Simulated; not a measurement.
# Mn2TmSi2, PBE: a self-consistent calculation at fixed positions

Program: an electronic-structure code (development build), plane waves with its own PAW datasets. The cell is a known structure type with other elements put in, then strained and with its atoms displaced. It was generated, and needn't be a real material.

## Input

Lengths are in Å, energies in eV and positions fractional. Keys for the starting density, mixing and convergence are left out.

```yaml
crystal:
  lattice:
    - [0.004184, 3.853871, -0.006108]
    - [3.802287, 0.004184, -0.006453]
    - [1.911838, 1.93717, -5.101092]
  atoms:
    - { symbol: Mn, position: [0.781567, 0.223769, 0.502616] }
    - { symbol: Mn, position: [0.251715, 0.74388, 0.510881] }
    - { symbol: Tm, position: [0.027766, 0.992345, 0.009753] }
    - { symbol: Si, position: [0.39662, 0.354352, 0.23204] }
    - { symbol: Si, position: [0.613046, 0.618699, 0.761566] }
kpoints:
  mp_grid: { grid: [5, 5, 4], shift: [0.0, 0.5, 0.5] }
magnetization:
  spin_polarized: false
scf:
  occupations: { method: fermi_dirac, width: 0.0217 }
  lower_state_search: "off"
hamiltonian:
  pseudopotentials: { kind: paw }
  xc: pbe
basis:
  ecutwfc: 420
```

## Result

- Free energy: -21982.4102 eV per cell, -4396.4820 eV per atom (its zero depends on the PAW datasets)
- Energy extrapolated to zero smearing: -21982.3951 eV per cell
- Valence electrons: 61
- k-points at the start of the run: 50
- Spin: not polarised

Electrons near each atom are the smooth valence density's integral over a sphere (radii in Å: Mn 1.40, Tm 1.40, Si 1.40). The spheres may overlap, only waves up to 11 Å⁻¹ are summed, and the values aren't ionic charges.

| Atom | Electrons |
|---|---|
| Mn 1 | 14.98 |
| Mn 2 | 14.98 |
| Tm 3 | 21.00 |
| Si 4 | 3.90 |
| Si 5 | 4.00 |

Long-wave Fourier components of the smooth valence density, as its integral over the cell times exp(-iG·r), in electrons:

| h k l | d, Å | Re | Im |
|---|---|---|---|
| 0 0 1 | 5.095 | -6.01 | -0.08 |
| 1 0 1 | 3.608 | 13.0 | -3.83 |
| 1 0 0 | 3.601 | 16.6 | -3.18 |
| 0 1 1 | 3.566 | 12.6 | -0.64 |
| 0 1 0 | 3.558 | 16.5 | 0.79 |
| 1 1 1 | 2.710 | -3.33 | -1.74 |
| 1 -1 0 | 2.704 | -2.83 | 0.51 |
| 1 0 2 | 2.552 | 15.2 | -4.28 |
| 0 0 2 | 2.547 | 31.2 | -3.37 |
| 1 0 -1 | 2.544 | 12.6 | -1.49 |
| 0 1 2 | 2.537 | 16.9 | -0.93 |
| 0 1 -1 | 2.529 | 14.1 | 1.49 |
| 1 1 2 | 2.397 | 30.8 | -4.87 |
| 1 -1 -1 | 2.388 | 30.6 | -5.03 |

This state isn't known to be the ground state.
